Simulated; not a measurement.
# Ag2InTb, PBE +U: a self-consistent calculation at fixed positions

Program: an electronic-structure code (development build), plane waves with its own PAW datasets. The cell is a known structure type with other elements put in, then strained and with its atoms displaced. It was generated, and needn't be a real material.

## Input

Lengths are in Å, energies in eV and positions fractional. Keys for the starting density, mixing and convergence are left out.

```yaml
crystal:
  lattice:
    - [0.022205, 3.536369, 3.540305]
    - [3.625154, -0.061844, 3.624354]
    - [3.627898, 3.623162, -0.064588]
  atoms:
    - { symbol: Ag, position: [0.247246, 0.248498, 0.240725] }
    - { symbol: Ag, position: [0.745935, 0.743664, 0.748178] }
    - { symbol: In, position: [0.000943, 0.005364, 0.977926] }
    - { symbol: Tb, position: [0.481104, 0.499545, 0.528376], spin: 3.93 }
kpoints:
  mp_grid: { grid: [5, 4, 4], shift: [0.0, 0.0, 0.5] }
magnetization:
  spin_polarized: true
scf:
  occupations: { method: fermi_dirac, width: 0.0172 }
  lower_state_search: "off"
hamiltonian:
  pseudopotentials: { kind: paw }
  xc: pbe
  hubbard:
    projectors: all-electron-ortho-atomic
    sites: [{ species: Tb, l: f, u: 2.89, j: 0.6 }]
basis:
  ecutwfc: 420
```

## Result

- Free energy: -30723.6991 eV per cell, -7680.9248 eV per atom (its zero depends on the PAW datasets)
- Valence electrons: 70
- Spin: collinear
- Total spin moment of the cell: about 5.9 μB

Electrons near each atom are the smooth valence density's integral over a sphere (radii in Å: Ag 1.40, In 1.40, Tb 1.40). The spheres may overlap, only waves up to 11 Å⁻¹ are summed, and the values aren't ionic charges. The spin moments are the program's own, from other spheres that don't overlap.

| Atom | Electrons | Spin moment, μB |
|---|---|---|
| Ag 1 | 18.04 | 0.00 |
| Ag 2 | 18.05 | 0.00 |
| In 3 | 11.39 | -0.02 |
| Tb 4 | 16.66 | 5.88 |

Eigenvalues of the Hubbard occupation matrices (spin up; spin down):

- Tb 4 4f: 1.00 1.00 1.00 1.00 1.00 1.00 1.00; 0.00 0.00 0.01 0.01 0.01 0.17 0.99

Long-wave Fourier components of the smooth valence density, as its integral over the cell times exp(-iG·r), in electrons:

| h k l | d, Å | Re | Im |
|---|---|---|---|
| 0 0 1 | 4.231 | -3.73 | 3.89 |
| 0 1 0 | 4.227 | -5.05 | -0.38 |
| 1 1 1 | 4.132 | -4.67 | 1.74 |
| 1 0 0 | 4.098 | -4.53 | -1.72 |
| 0 1 1 | 3.615 | -6.85 | -3.07 |
| 1 1 0 | 3.612 | -6.72 | -0.06 |
| 1 0 1 | 3.608 | -6.70 | -1.23 |
| 0 1 -1 | 2.607 | 39.0 | 0.48 |
| 1 1 2 | 2.563 | 38.0 | 1.74 |
| 1 2 1 | 2.562 | 38.4 | 2.22 |
| 1 0 -1 | 2.548 | 37.8 | 1.70 |
| 1 -1 0 | 2.545 | 38.3 | 1.25 |
| 2 1 1 | 2.502 | 37.5 | 3.40 |
| 1 2 0 | 2.205 | -2.54 | -1.42 |

This state isn't known to be the ground state. An open f shell has many self-consistent states, and a run often ends in a higher one.
